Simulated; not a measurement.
# Sr2Ag2As2, a composed functional: a self-consistent calculation at fixed positions

Program: an electronic-structure code (development build), plane waves with its own PAW datasets. The cell is strained, with displaced atoms. It was generated, and needn't be a real material.

## Input

Lengths are in Å, energies in eV and positions fractional. Keys for the starting density, mixing and convergence are left out.

```yaml
crystal:
  lattice:
    - [4.584172, -0.017637, -0.013083]
    - [-2.30736, 3.971139, -0.050073]
    - [-0.02395, -0.119673, 8.384579]
  atoms:
    - { symbol: Sr, position: [0.994584, 0.02322, 0.008069] }
    - { symbol: Sr, position: [0.000285, 0.976607, 0.509141] }
    - { symbol: Ag, position: [0.368341, 0.675618, 0.763571] }
    - { symbol: Ag, position: [0.625998, 0.326363, 0.227723] }
    - { symbol: As, position: [0.316816, 0.649202, 0.233113] }
    - { symbol: As, position: [0.656502, 0.338473, 0.751605] }
kpoints:
  mp_grid: { grid: [3, 3, 1], shift: [0, 0, 0] }
magnetization:
  spin_polarized: false
scf:
  occupations: { method: gaussian, width: 0.1255 }
hamiltonian:
  pseudopotentials: { kind: paw }
  xc:
    exchange: pbe
    correlation: pbe
    exx: { coeff: 0.211, omega: 0.33 }
basis:
  ecutwfc: 420
```

## Result

The hybrid ran on the mesh above. Its free energy and density were then corrected to a 5×5×2 mesh, by adding the change that a PBE run showed between the two meshes.

- Free energy: -31998.2150 eV per cell, -5333.0358 eV per atom (its zero depends on the PAW datasets)
- Valence electrons: 88
- k-points at the start of the run: 5
- Spin: not polarised

Electrons near each atom are the smooth valence density's integral over a sphere (radii in Å: Sr 1.40, Ag 1.40, As 1.40). The spheres may overlap, only waves up to 11 Å⁻¹ are summed, and the values aren't ionic charges.

| Atom | Electrons |
|---|---|
| Sr 1 | 8.03 |
| Sr 2 | 7.97 |
| Ag 3 | 18.17 |
| Ag 4 | 18.17 |
| As 5 | 14.12 |
| As 6 | 14.12 |

Long-wave Fourier components of the smooth valence density, as the integral over the cell of the density times exp(-iG·r), in electrons:

| h k l | d, Å | Re | Im |
|---|---|---|---|
| 0 0 1 | 8.382 | 5.71 | 0.25 |
| 0 0 2 | 4.191 | -41.0 | -5.33 |
| 1 -1 0 | 3.981 | -8.64 | -0.54 |
| 0 1 0 | 3.961 | -14.9 | -0.43 |
| 1 0 0 | 3.954 | -19.8 | -1.13 |
| 0 1 -1 | 3.622 | 4.34 | -2.29 |
| 1 -1 1 | 3.609 | -8.12 | 2.28 |
| 1 0 -1 | 3.603 | -3.46 | 1.06 |
| 1 -1 -1 | 3.583 | 4.78 | 1.76 |
| 1 0 1 | 3.550 | -1.97 | -1.61 |
| 0 1 1 | 3.542 | -8.67 | -0.58 |
| 0 1 -2 | 2.921 | 33.8 | -0.55 |
| 1 0 -2 | 2.904 | 32.8 | 0.49 |
| 1 -1 2 | 2.900 | 22.2 | 0.94 |

This state isn't known to be the ground state.
